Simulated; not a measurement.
# Cr2Al2, PBE: a self-consistent calculation at fixed positions

Program: an electronic-structure code (development build), plane waves with its own PAW datasets. The cell is a known structure type with other elements put in, at an estimated volume, with no exact symmetry. It was generated, and needn't be a real material.

## Input

Lengths are in Å, energies in eV and positions fractional. Keys for the starting density, mixing and convergence are left out.

```yaml
crystal:
  lattice:
    - [2.692306, 0.0251, -0.005328]
    - [0.0502, 5.514196, 0.101862]
    - [-0.007623, 0.072863, 3.903617]
  atoms:
    - { symbol: Cr, position: [0.925812, 0.004899, 0.968773], spin: 1.73, spin_axis: [-0.50146, -0.63481, -0.58784] }
    - { symbol: Al, position: [0.472242, 0.228762, 0.503704] }
    - { symbol: Cr, position: [0.925812, 0.504899, 0.968773], spin: 1.73, spin_axis: [0.4093, -0.31961, -0.85459] }
    - { symbol: Al, position: [0.472242, 0.728762, 0.503704] }
kpoints:
  mp_grid: { grid: [7, 3, 5], shift: [0.5, 0.5, 0.5] }
magnetization:
  noncollinear: true
  spin_orbit: false
scf:
  occupations: { method: fermi_dirac }
hamiltonian:
  pseudopotentials: { kind: paw }
  xc: pbe
basis:
  ecutwfc: 420
```

## Result

The moments were held by a constraint that the input above leaves out: spin_locking {"lock_directions": true}.

- Free energy: -7829.8849 eV per cell, -1957.4712 eV per atom (its zero depends on the PAW datasets)
- Energy extrapolated to zero smearing: -7829.7934 eV per cell
- Valence electrons: 34
- k-points at the start of the run: 53
- Spin: spinor wavefunctions
- Total spin moment of the cell: about (-0.1, -1.5, -2.2) μB

Electrons near each atom are the smooth valence density's integral over a sphere (radii in Å: Cr 1.40, Al 1.40). The spheres may overlap, only waves up to 11 Å⁻¹ are summed, and the values aren't ionic charges. The spin moments are the program's own, under a smooth weight round each atom that overlaps its neighbours', so an atom can show some of a neighbour's spin and they needn't add up to the total.

| Atom | Electrons | Spin moment (x, y, z), μB |
|---|---|---|
| Cr 1 | 13.43 | -0.71, -0.89, -0.82 |
| Al 2 | 2.40 | 0.00, 0.00, 0.01 |
| Cr 3 | 13.43 | 0.58, -0.45, -1.20 |
| Al 4 | 2.40 | 0.01, 0.01, 0.00 |

Long-wave Fourier components of the smooth valence density, as its integral over the cell times exp(-iG·r), in electrons:

| h k l | d, Å | Re | Im |
|---|---|---|---|
| 0 0 1 | 3.902 | 19.1 | 4.38 |
| 0 2 0 | 2.755 | 16.9 | -1.34 |
| 1 0 0 | 2.692 | 14.9 | 7.73 |
| 0 2 1 | 2.291 | 15.0 | 2.05 |
| 1 0 -1 | 2.220 | 14.0 | 3.87 |
| 0 2 -1 | 2.212 | 14.0 | -3.73 |
| 1 0 1 | 2.211 | 11.4 | 8.91 |
| 0 0 2 | 1.951 | 11.5 | 4.88 |
| 1 2 0 | 1.944 | 11.4 | 4.87 |
| 1 -2 0 | 1.908 | 10.4 | 6.27 |
| 1 2 1 | 1.756 | 9.62 | 6.50 |
| 1 -2 -1 | 1.734 | 10.8 | 3.62 |
| 1 2 -1 | 1.724 | 11.1 | 2.45 |
| 1 -2 1 | 1.695 | 8.41 | 7.05 |
